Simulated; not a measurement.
# Pr3Cu3Ga9, r2SCAN: a self-consistent calculation at fixed positions

Program: an electronic-structure code (development build), plane waves with its own PAW datasets. The cell is a slab in vacuum. It was generated, and needn't be a real material.

## Input

Lengths are in Å, energies in eV and positions fractional. Keys for the starting density, mixing and convergence are left out.

```yaml
crystal:
  lattice:
    - [4.15303, 0.0, 0.0]
    - [2.004557, 5.527944, 0.0]
    - [0.0, 0.0, 27.56239666]
  atoms:
    - { symbol: Pr, position: [0.864388, 0.27477, 0.30839118] }
    - { symbol: Pr, position: [0.956255, 0.025106, 0.44830545] }
    - { symbol: Pr, position: [0.106533, 0.730248, 0.5859308] }
    - { symbol: Cu, position: [0.532207, 0.912937, 0.35953416] }
    - { symbol: Cu, position: [0.661058, 0.629819, 0.4952134] }
    - { symbol: Cu, position: [0.77691, 0.340479, 0.63356392] }
    - { symbol: Ga, position: [0.167707, 0.692814, 0.34126761] }
    - { symbol: Ga, position: [0.265594, 0.434903, 0.48492907] }
    - { symbol: Ga, position: [0.439037, 0.126256, 0.62609768] }
    - { symbol: Ga, position: [0.690661, 0.563896, 0.41492711] }
    - { symbol: Ga, position: [0.808295, 0.309327, 0.55624778] }
    - { symbol: Ga, position: [0.950142, 0.017147, 0.69160882] }
    - { symbol: Ga, position: [0.324571, 0.300265, 0.38927607] }
    - { symbol: Ga, position: [0.446247, 0.041187, 0.53510602] }
    - { symbol: Ga, position: [0.564743, 0.75308, 0.67253272] }
kpoints:
  mp_grid: { grid: [5, 3, 1], shift: [0.0, 0.5, 0.0] }
magnetization:
  spin_polarized: false
scf:
  occupations: { method: fermi_dirac }
hamiltonian:
  pseudopotentials: { kind: paw }
  xc: r2scan
efield:
  axis: 3
  dipole_correction: true
  amplitude: -0.083
basis:
  ecutwfc: 500
```

## Result

- Free energy: -74851.4691 eV per cell, -4990.0979 eV per atom (its zero depends on the PAW datasets)
- Energy extrapolated to zero smearing: -74850.9226 eV per cell
- Valence electrons: 213
- k-points at the start of the run: 8
- Spin: not polarised

Electrons near each atom are the smooth valence density's integral over a sphere (radii in Å: Pr 1.40, Cu 1.40, Ga 1.40). The spheres may overlap, only waves up to 11 Å⁻¹ are summed, and the values aren't ionic charges.

| Atom | Electrons |
|---|---|
| Pr 1 | 10.40 |
| Pr 2 | 10.42 |
| Pr 3 | 10.44 |
| Cu 4 | 18.76 |
| Cu 5 | 18.96 |
| Cu 6 | 19.04 |
| Ga 7 | 12.14 |
| Ga 8 | 12.30 |
| Ga 9 | 12.38 |
| Ga 10 | 12.33 |
| Ga 11 | 12.42 |
| Ga 12 | 11.97 |
| Ga 13 | 12.41 |
| Ga 14 | 12.38 |
| Ga 15 | 12.11 |

Long-wave Fourier components of the smooth valence density, as its integral over the cell times exp(-iG·r), in electrons:

| h k l | d, Å | Re | Im |
|---|---|---|---|
| 0 0 1 | 27.562 | -157 | 2.50 |
| 0 0 2 | 13.781 | 39.6 | -1.91 |
| 0 0 3 | 9.188 | 40.7 | -0.95 |
| 0 0 4 | 6.891 | -38.6 | 1.75 |
| 0 1 0 | 5.528 | -1.64 | -5.96 |
| 0 0 5 | 5.513 | -9.57 | 1.99 |
| 0 1 1 | 5.420 | 18.1 | 14.0 |
| 0 1 -1 | 5.420 | -0.30 | -4.17 |
| 0 1 2 | 5.131 | -39.8 | -9.32 |
| 0 1 -2 | 5.131 | -3.27 | 4.78 |
| 0 1 3 | 4.737 | 43.1 | -2.06 |
| 0 1 -3 | 4.737 | 3.99 | -1.79 |
| 0 0 6 | 4.594 | 42.3 | -6.69 |
| 0 1 4 | 4.312 | -18.4 | 7.03 |

This state isn't known to be the ground state.
